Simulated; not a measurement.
# Cu2S2, PBE: a self-consistent calculation at fixed positions

Program: an electronic-structure code (development build), plane waves with its own PAW datasets. The cell is a known structure type with other elements put in, at an estimated volume. It was generated, and needn't be a real material.

## Input

Lengths are in Å, energies in eV and positions fractional. Keys for the starting density, mixing and convergence are left out.

```yaml
crystal:
  lattice:
    - [1.756408, 3.042185, 0.0]
    - [-1.756408, 3.042185, 0.0]
    - [0.0, 0.0, 5.602534]
  atoms:
    - { symbol: Cu, position: [0.33333, 0.33334, 0.0] }
    - { symbol: Cu, position: [0.66666, 0.66667, 0.5] }
    - { symbol: S, position: [0.33333, 0.33334, 0.385] }
    - { symbol: S, position: [0.66666, 0.66667, 0.885] }
kpoints:
  mp_grid: { grid: [6, 6, 3], shift: [0.0, 0.0, 0.5] }
magnetization:
  spin_polarized: false
scf:
  occupations: { method: fermi_dirac, width: 0.011 }
  lower_state_search: "off"
hamiltonian:
  pseudopotentials: { kind: paw }
  xc: pbe
basis:
  ecutwfc: 420
```

## Result

- Free energy: -15054.4997 eV per cell, -3763.6249 eV per atom (its zero depends on the PAW datasets)
- Energy extrapolated to zero smearing: -15054.4989 eV per cell
- Valence electrons: 50
- k-points at the start of the run: 14
- Spin: not polarised

Electrons near each atom are the smooth valence density's integral over a sphere (radii in Å: Cu 1.40, S 1.32). The spheres may overlap, only waves up to 11 Å⁻¹ are summed, and the values aren't ionic charges.

| Atom | Electrons |
|---|---|
| Cu 1 | 19.43 |
| Cu 2 | 19.43 |
| S 3 | 5.78 |
| S 4 | 5.78 |

Long-wave Fourier components of the smooth valence density, as its integral over the cell times exp(-iG·r), in electrons:

| h k l | d, Å | Re | Im |
|---|---|---|---|
| 0 1 0 | 3.042 | -17.3 | 0.00 |
| 1 0 0 | 3.042 | -17.3 | 0.00 |
| 1 1 0 | 3.042 | -17.3 | 0.00 |
| 0 0 2 | 2.801 | 28.7 | 4.55 |
| 0 1 1 | 2.674 | -2.39 | -21.0 |
| 0 1 -1 | 2.674 | 2.39 | -21.0 |
| 1 0 1 | 2.674 | -2.39 | -21.0 |
| 1 0 -1 | 2.674 | 2.39 | -21.0 |
| 1 1 1 | 2.674 | 2.39 | 21.0 |
| 1 1 -1 | 2.674 | -2.39 | 21.0 |
| 0 1 2 | 2.061 | -11.7 | -0.94 |
| 0 1 -2 | 2.061 | -11.7 | 0.94 |
| 1 0 2 | 2.061 | -11.7 | -0.94 |
| 1 0 -2 | 2.061 | -11.7 | 0.94 |

This state isn't known to be the ground state.
